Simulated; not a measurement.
# RbICO, r2SCAN: a self-consistent calculation at fixed positions

Program: an electronic-structure code (development build), plane waves with its own PAW datasets. The system is an isolated atom, molecule or cluster in a periodic box.

## Input

Lengths are in Å, energies in eV and positions fractional. Keys for the starting density, mixing and convergence are left out.

```yaml
crystal:
  lattice:
    - [13.121022, 0.0, 0.0]
    - [0.0, 11.934212, 0.0]
    - [0.0, 0.0, 10.768039]
  atoms:
    - { symbol: Rb, position: [0.552356212, 0.350794878, 0.552450794], spin: 2.0 }
    - { symbol: I, position: [0.326359899, 0.378261449, 0.391404942], spin: 0.0 }
    - { symbol: C, position: [0.63995424, 0.560933533, 0.592357586], spin: 0.0 }
    - { symbol: O, position: [0.673640101, 0.649205122, 0.608595058], spin: 0.0 }
kpoints:
  mp_grid: { grid: [1, 1, 1], shift: [0.0, 0.0, 0.0] }
magnetization:
  spin_polarized: true
scf:
  occupations: { method: cold, width: 0.018 }
hamiltonian:
  pseudopotentials: { kind: paw }
  xc: r2scan
basis:
  ecutwfc: 500
```

## Result

- Free energy: -11625.8473 eV per cell, -2906.4618 eV per atom (its zero depends on the PAW datasets)
- Energy extrapolated to zero smearing: -11625.8473 eV per cell
- Valence electrons: 36
- k-points at the start of the run: 1
- Spin: collinear, with every site's spin moment under 0.01 μB

Electrons near each atom are the smooth valence density's integral over a sphere (radii in Å: Rb 1.40, I 1.40, C 1.06, O 0.95). The spheres may overlap, only waves up to 11 Å⁻¹ are summed, and the values aren't ionic charges.

| Atom | Electrons |
|---|---|
| Rb 1 | 7.46 |
| I 2 | 15.09 |
| C 3 | 4.62 |
| O 4 | 5.94 |

Long-wave Fourier components of the smooth valence density, as its integral over the cell times exp(-iG·r), in electrons:

| h k l | d, Å | Re | Im |
|---|---|---|---|
| 1 0 0 | 13.121 | -20.6 | -4.47 |
| 0 1 0 | 11.934 | -23.9 | -12.0 |
| 0 0 1 | 10.768 | -28.2 | -2.33 |
| 1 1 0 | 8.829 | 0.27 | 11.5 |
| 1 -1 0 | 8.829 | 26.8 | -4.70 |
| 1 0 1 | 8.324 | 2.04 | 2.14 |
| 1 0 -1 | 8.324 | 31.2 | 3.08 |
| 0 1 1 | 7.995 | 9.95 | 11.6 |
| 0 1 -1 | 7.995 | 27.4 | 7.78 |
| 1 1 1 | 6.827 | 11.8 | -5.20 |
| 1 1 -1 | 6.827 | -14.3 | -12.5 |
| 1 -1 1 | 6.827 | -13.7 | 1.33 |
| 1 -1 -1 | 6.827 | -27.2 | 8.15 |
| 2 0 0 | 6.561 | -6.95 | 0.38 |

This state isn't known to be the ground state.
